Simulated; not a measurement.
# Sr2F2Bi2S4, a composed functional: a self-consistent calculation at fixed positions

Program: an electronic-structure code (development build), plane waves with its own PAW datasets. The cell is a slab in vacuum. It was generated, and needn't be a real material.

## Input

Lengths are in Å, energies in eV and positions fractional. Keys for the starting density, mixing and convergence are left out.

```yaml
crystal:
  lattice:
    - [13.738563, 0.0, 0.0]
    - [0.024085, -4.052656, 0.0]
    - [0.0, 0.0, 13.157149]
  atoms:
    - { symbol: Sr, position: [0.099632, 0.231947, 0.207886] }
    - { symbol: Sr, position: [0.914191, 0.797399, 0.095912] }
    - { symbol: F, position: [0.992963, 0.285564, 0.055097] }
    - { symbol: F, position: [0.97662, 0.809411, 0.236915] }
    - { symbol: Bi, position: [0.625705, 0.212411, 0.216713] }
    - { symbol: Bi, position: [0.391708, 0.703587, 0.071963] }
    - { symbol: S, position: [0.349547, 0.23833, 0.228061] }
    - { symbol: S, position: [0.625079, 0.852859, 0.088623] }
    - { symbol: S, position: [0.806728, 0.303829, 0.253925] }
    - { symbol: S, position: [0.175806, 0.723587, 0.083156] }
kpoints:
  mp_grid: { grid: [2, 5, 1], shift: [0.0, 0.0, 0.0] }
magnetization:
  spin_polarized: false
scf:
  occupations: { method: fermi_dirac }
  lower_state_search: "off"
hamiltonian:
  pseudopotentials: { kind: paw }
  xc: { exchange: r2scan, correlation: pbe }
basis:
  ecutwfc: 500
```

## Result

- Free energy: -37177.9199 eV per cell, -3717.7920 eV per atom (its zero depends on the PAW datasets)
- Energy extrapolated to zero smearing: -37177.9020 eV per cell
- Valence electrons: 88
- k-points at the start of the run: 6
- Spin: not polarised

Electrons near each atom are the smooth valence density's integral over a sphere (radii in Å: Sr 1.40, F 0.96, Bi 1.40, S 1.32). The spheres may overlap, only waves up to 11 Å⁻¹ are summed, and the values aren't ionic charges.

| Atom | Electrons |
|---|---|
| Sr 1 | 8.05 |
| Sr 2 | 8.22 |
| F 3 | 6.77 |
| F 4 | 6.80 |
| Bi 5 | 12.86 |
| Bi 6 | 12.47 |
| S 7 | 5.05 |
| S 8 | 5.45 |
| S 9 | 5.21 |
| S 10 | 5.26 |

Long-wave Fourier components of the smooth valence density, as the integral over the cell of the density times exp(-iG·r), in electrons:

| h k l | d, Å | Re | Im |
|---|---|---|---|
| 1 0 0 | 13.738 | 5.53 | 1.48 |
| 0 0 1 | 13.157 | 43.8 | -61.6 |
| 1 0 1 | 9.502 | 7.04 | -9.18 |
| 1 0 -1 | 9.502 | -2.82 | -0.81 |
| 2 0 0 | 6.869 | 13.3 | 0.59 |
| 0 0 2 | 6.579 | -14.6 | -42.7 |
| 2 0 1 | 6.089 | 5.74 | -2.20 |
| 2 0 -1 | 6.089 | 14.2 | 12.1 |
| 1 0 2 | 5.933 | -4.66 | -11.6 |
| 1 0 -2 | 5.933 | 1.29 | -8.01 |
| 2 0 2 | 4.751 | 3.88 | 3.75 |
| 2 0 -2 | 4.751 | 2.19 | 20.6 |
| 3 0 0 | 4.579 | 21.4 | 2.28 |
| 0 0 3 | 4.386 | -10.6 | -3.28 |

This state isn't known to be the ground state.
